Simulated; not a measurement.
# CaMg2Sb2, r2SCAN: a self-consistent calculation at fixed positions

Program: an electronic-structure code (development build), plane waves with its own PAW datasets. The cell is a crystal's, with a point defect. It was generated, and needn't be a real material.

## Input

Lengths are in Å, energies in eV and positions fractional. Keys for the starting density, mixing and convergence are left out.

```yaml
crystal:
  lattice:
    - [4.858582, -0.07354, -0.002968]
    - [-2.492978, 4.180714, 0.001433]
    - [-0.004827, -9.5e-05, 7.451555]
  atoms:
    - { symbol: Ca, position: [0.941994, 6.3e-05, 0.989876] }
    - { symbol: Mg, position: [0.298247, 0.678597, 0.63078] }
    - { symbol: Sb, position: [0.690418, 0.331311, 0.333477] }
    - { symbol: Mg, position: [0.363081, 0.680919, 0.242457] }
    - { symbol: Sb, position: [0.682672, 0.347027, 0.745443] }
kpoints:
  mp_grid: { grid: [4, 4, 3], shift: [0.0, 0.0, 0.0] }
magnetization:
  spin_polarized: false
scf:
  occupations: { method: fermi_dirac }
  lower_state_search: "off"
hamiltonian:
  pseudopotentials: { kind: paw }
  xc: r2scan
basis:
  ecutwfc: 500
```

## Result

- Free energy: -18674.2167 eV per cell, -3734.8433 eV per atom (its zero depends on the PAW datasets)
- Energy extrapolated to zero smearing: -18674.1833 eV per cell
- Valence electrons: 60
- k-points at the start of the run: 26
- Spin: not polarised

Electrons near each atom are the smooth valence density's integral over a sphere (radii in Å: Ca 1.40, Mg 1.40, Sb 1.40). The spheres may overlap, only waves up to 11 Å⁻¹ are summed, and the values aren't ionic charges.

| Atom | Electrons |
|---|---|
| Ca 1 | 8.35 |
| Mg 2 | 8.82 |
| Sb 3 | 13.13 |
| Mg 4 | 8.97 |
| Sb 5 | 13.23 |

Long-wave Fourier components of the smooth valence density, as the integral over the cell of the density times exp(-iG·r), in electrons:

| h k l | d, Å | Re | Im |
|---|---|---|---|
| 0 0 1 | 7.452 | -4.24 | -0.07 |
| 1 -1 0 | 4.247 | -15.6 | -3.03 |
| 0 1 0 | 4.143 | -11.8 | -4.38 |
| 1 0 0 | 4.135 | -9.79 | 9.31 |
| 0 0 2 | 3.726 | -17.5 | 0.95 |
| 1 -1 -1 | 3.691 | 8.02 | 3.53 |
| 1 -1 1 | 3.688 | 18.1 | 3.19 |
| 0 1 -1 | 3.621 | 8.46 | 0.71 |
| 0 1 1 | 3.621 | 13.6 | 0.04 |
| 1 0 -1 | 3.618 | 10.9 | -0.84 |
| 1 0 1 | 3.614 | 7.42 | 4.68 |
| 1 -1 -2 | 2.802 | 4.82 | 4.16 |
| 1 -1 2 | 2.799 | 25.2 | 7.24 |
| 0 1 -2 | 2.770 | 2.45 | 3.12 |

This state isn't known to be the ground state.
